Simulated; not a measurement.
# Br2Na2, r2SCAN: a self-consistent calculation at fixed positions

Program: an electronic-structure code (development build), plane waves with its own PAW datasets. The cell is strained, with displaced atoms. It was generated, and needn't be a real material.

## Input

Lengths are in Å, energies in eV and positions fractional. Keys for the starting density, mixing and convergence are left out.

```yaml
crystal:
  lattice:
    - [-2.937846, 0.043594, 2.981796]
    - [2.829911, -0.044604, 2.87386]
    - [-0.088198, 5.870591, -0.00101]
  atoms:
    - { symbol: Br, position: [0.002542, 0.987681, 0.058137] }
    - { symbol: Br, position: [0.521312, 0.484989, 0.418458] }
    - { symbol: Na, position: [0.993587, 0.877918, 0.49845] }
    - { symbol: Na, position: [0.446799, 0.579091, 0.981475] }
kpoints:
  mp_grid: { grid: [4, 5, 3], shift: [0.5, 0.5, 0.5] }
magnetization:
  spin_polarized: false
scf:
  occupations: { method: fermi_dirac }
  lower_state_search: "off"
hamiltonian:
  pseudopotentials: { kind: paw }
  xc: r2scan
basis:
  ecutwfc: 500
```

## Result

- Free energy: -8569.1416 eV per cell, -2142.2854 eV per atom (its zero depends on the PAW datasets)
- Energy extrapolated to zero smearing: -8569.1416 eV per cell
- Valence electrons: 32
- k-points at the start of the run: 30
- Spin: not polarised

Electrons near each atom are the smooth valence density's integral over a sphere (radii in Å: Br 1.40, Na 1.40). The spheres may overlap, only waves up to 11 Å⁻¹ are summed, and the values aren't ionic charges.

| Atom | Electrons |
|---|---|
| Br 1 | 6.20 |
| Br 2 | 6.20 |
| Na 3 | 8.36 |
| Na 4 | 8.38 |

Long-wave Fourier components of the smooth valence density, as the integral over the cell of the density times exp(-iG·r), in electrons:

| h k l | d, Å | Re | Im |
|---|---|---|---|
| 0 0 1 | 5.869 | 0.30 | -4.03 |
| 1 0 0 | 4.185 | 0.44 | -1.62 |
| 0 1 0 | 4.032 | -1.16 | 8.58 |
| 1 0 1 | 3.442 | -6.46 | -3.43 |
| 1 0 -1 | 3.374 | -7.50 | -2.66 |
| 0 1 -1 | 3.358 | -4.30 | -0.70 |
| 0 1 1 | 3.290 | -5.16 | -1.28 |
| 0 0 2 | 2.934 | 16.6 | 2.18 |
| 1 1 0 | 2.926 | 16.6 | 3.75 |
| 1 -1 0 | 2.881 | 14.6 | -0.38 |
| 1 1 -1 | 2.620 | 1.79 | -4.21 |
| 1 -1 1 | 2.618 | -1.21 | 7.65 |
| 1 1 1 | 2.618 | 2.12 | -6.46 |
| 1 -1 -1 | 2.556 | 0.53 | 10.1 |

This state isn't known to be the ground state.
